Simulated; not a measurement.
# NiAgO2, a composed functional: a self-consistent calculation at fixed positions

Program: an electronic-structure code (development build), plane waves with its own PAW datasets. The cell is strained, with displaced atoms. It was generated, and needn't be a real material.

## Input

Lengths are in Å, energies in eV and positions fractional. Keys for the starting density, mixing and convergence are left out.

```yaml
crystal:
  lattice:
    - [2.958446, -0.067142, -0.000376]
    - [-1.537369, 2.636484, -0.103114]
    - [0.037981, -1.983796, 6.267969]
  atoms:
    - { symbol: Ni, position: [0.514118, 0.997582, 0.497634], spin: 2.0 }
    - { symbol: Ag, position: [0.998118, 0.009416, 0.000597] }
    - { symbol: O, position: [0.120203, 0.227196, 0.346105] }
    - { symbol: O, position: [0.877659, 0.769593, 0.657573] }
kpoints:
  mp_grid: { grid: [4, 4, 2], shift: [0, 0, 0] }
magnetization:
  spin_polarized: true
scf:
  occupations: { method: methfessel_paxton, width: 0.0816 }
hamiltonian:
  pseudopotentials: { kind: paw }
  xc: { preset: r2scan0, exx: 0.152 }
basis:
  ecutwfc: 500
```

## Result

The hybrid ran on the mesh above. Its free energy and density were then corrected to a 7×7×3 mesh, by adding the change that an r2SCAN run showed between the two meshes.

- Free energy: -14581.6582 eV per cell, -3645.4145 eV per atom (its zero depends on the PAW datasets)
- Valence electrons: 49
- k-points at the start of the run: 20
- Spin: collinear
- Total spin moment of the cell: about 1.0 μB

Electrons near each atom are the smooth valence density's integral over a sphere (radii in Å: Ni 1.38, Ag 1.40, O 0.95). The spheres may overlap, only waves up to 11 Å⁻¹ are summed, and the values aren't ionic charges. The spin moments are the program's own, from other spheres that don't overlap.

| Atom | Electrons | Spin moment, μB |
|---|---|---|
| Ni 1 | 18.17 | 1.18 |
| Ag 2 | 18.06 | -0.03 |
| O 3 | 5.69 | -0.10 |
| O 4 | 5.67 | -0.13 |

Long-wave Fourier components of the smooth valence density, as its integral over the cell times exp(-iG·r), in electrons:

| h k l | d, Å | Re | Im |
|---|---|---|---|
| 0 0 1 | 6.184 | -5.81 | -0.23 |
| 0 0 2 | 3.092 | 23.1 | 0.38 |
| 0 1 -1 | 2.598 | 4.75 | -0.49 |
| 1 -1 0 | 2.581 | 5.01 | 2.06 |
| 1 -1 1 | 2.546 | 23.9 | -0.37 |
| 1 0 0 | 2.484 | 4.24 | 1.23 |
| 1 0 -1 | 2.458 | 24.0 | -1.05 |
| 0 1 0 | 2.449 | 23.7 | -0.44 |
| 0 1 -2 | 2.345 | 14.9 | -0.93 |
| 1 -1 -1 | 2.245 | 14.4 | -0.69 |
| 1 -1 2 | 2.179 | -7.53 | 1.58 |
| 1 0 1 | 2.177 | 14.0 | -0.72 |
| 1 0 -2 | 2.126 | -7.67 | 1.30 |
| 0 0 3 | 2.062 | 4.33 | -0.80 |

This state isn't known to be the ground state.
